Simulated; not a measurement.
# Si2BLi4, a composed functional: a self-consistent calculation at fixed positions

Program: an electronic-structure code (development build), plane waves with its own PAW datasets. The cell is a known structure type with other elements put in, then strained and with its atoms displaced. It was generated, and needn't be a real material.

## Input

Lengths are in Å, energies in eV and positions fractional. Keys for the starting density, mixing and convergence are left out.

```yaml
crystal:
  lattice:
    - [4.287009, 0.13613, -0.081608]
    - [-2.025612, 3.669033, 0.002836]
    - [-2.215936, 1.117611, 5.931247]
  atoms:
    - { symbol: Si, position: [0.400205, 0.611745, 0.208387] }
    - { symbol: Si, position: [0.269657, 0.707987, 0.809085] }
    - { symbol: B, position: [0.154589, 0.890491, 0.386133] }
    - { symbol: Li, position: [0.844304, 0.177436, 0.512333] }
    - { symbol: Li, position: [0.72397, 0.311098, 0.094775] }
    - { symbol: Li, position: [0.981057, 0.963331, 0.991203] }
    - { symbol: Li, position: [0.567992, 0.478345, 0.624403] }
kpoints:
  mp_grid: { grid: [3, 3, 2], shift: [0, 0, 0] }
magnetization:
  spin_polarized: false
scf:
  occupations: { method: fermi_dirac, width: 0.0838 }
hamiltonian:
  pseudopotentials: { kind: paw }
  xc: { preset: r2scan0, exx: 0.101 }
basis:
  ecutwfc: 500
```

## Result

The hybrid ran on the mesh above. Its free energy and density were then corrected to a 5×5×3 mesh, by adding the change that an r2SCAN run showed between the two meshes.

- Free energy: -2253.3948 eV per cell, -321.9135 eV per atom (its zero depends on the PAW datasets)
- Valence electrons: 23
- k-points at the start of the run: 10
- Spin: not polarised

Electrons near each atom are the smooth valence density's integral over a sphere (radii in Å: Si 1.40, B 1.15, Li 1.40). The spheres may overlap, only waves up to 11 Å⁻¹ are summed, and the values aren't ionic charges.

| Atom | Electrons |
|---|---|
| Si 1 | 3.26 |
| Si 2 | 3.27 |
| B 3 | 2.28 |
| Li 4 | 2.72 |
| Li 5 | 2.88 |
| Li 6 | 2.98 |
| Li 7 | 2.89 |

Long-wave Fourier components of the smooth valence density, as its integral over the cell times exp(-iG·r), in electrons:

| h k l | d, Å | Re | Im |
|---|---|---|---|
| 0 0 1 | 5.899 | 0.32 | -0.90 |
| 1 0 0 | 3.698 | 0.40 | 0.62 |
| 0 1 0 | 3.664 | -0.29 | 0.32 |
| 1 0 -1 | 3.560 | 0.76 | 0.34 |
| 1 -1 -1 | 3.558 | 0.17 | -0.74 |
| 1 -1 0 | 3.321 | -0.07 | -0.28 |
| 0 0 2 | 2.950 | 2.90 | -2.09 |
| 0 1 -1 | 2.879 | 1.11 | 1.65 |
| 1 0 1 | 2.831 | 1.00 | -0.74 |
| 1 -1 -2 | 2.830 | 0.89 | 0.35 |
| 1 0 -2 | 2.652 | -0.44 | 0.26 |
| 0 1 2 | 2.544 | 0.00 | 0.91 |
| 1 -1 1 | 2.501 | -0.03 | 0.49 |
| 1 1 0 | 2.211 | 6.90 | -0.61 |

This state isn't known to be the ground state.
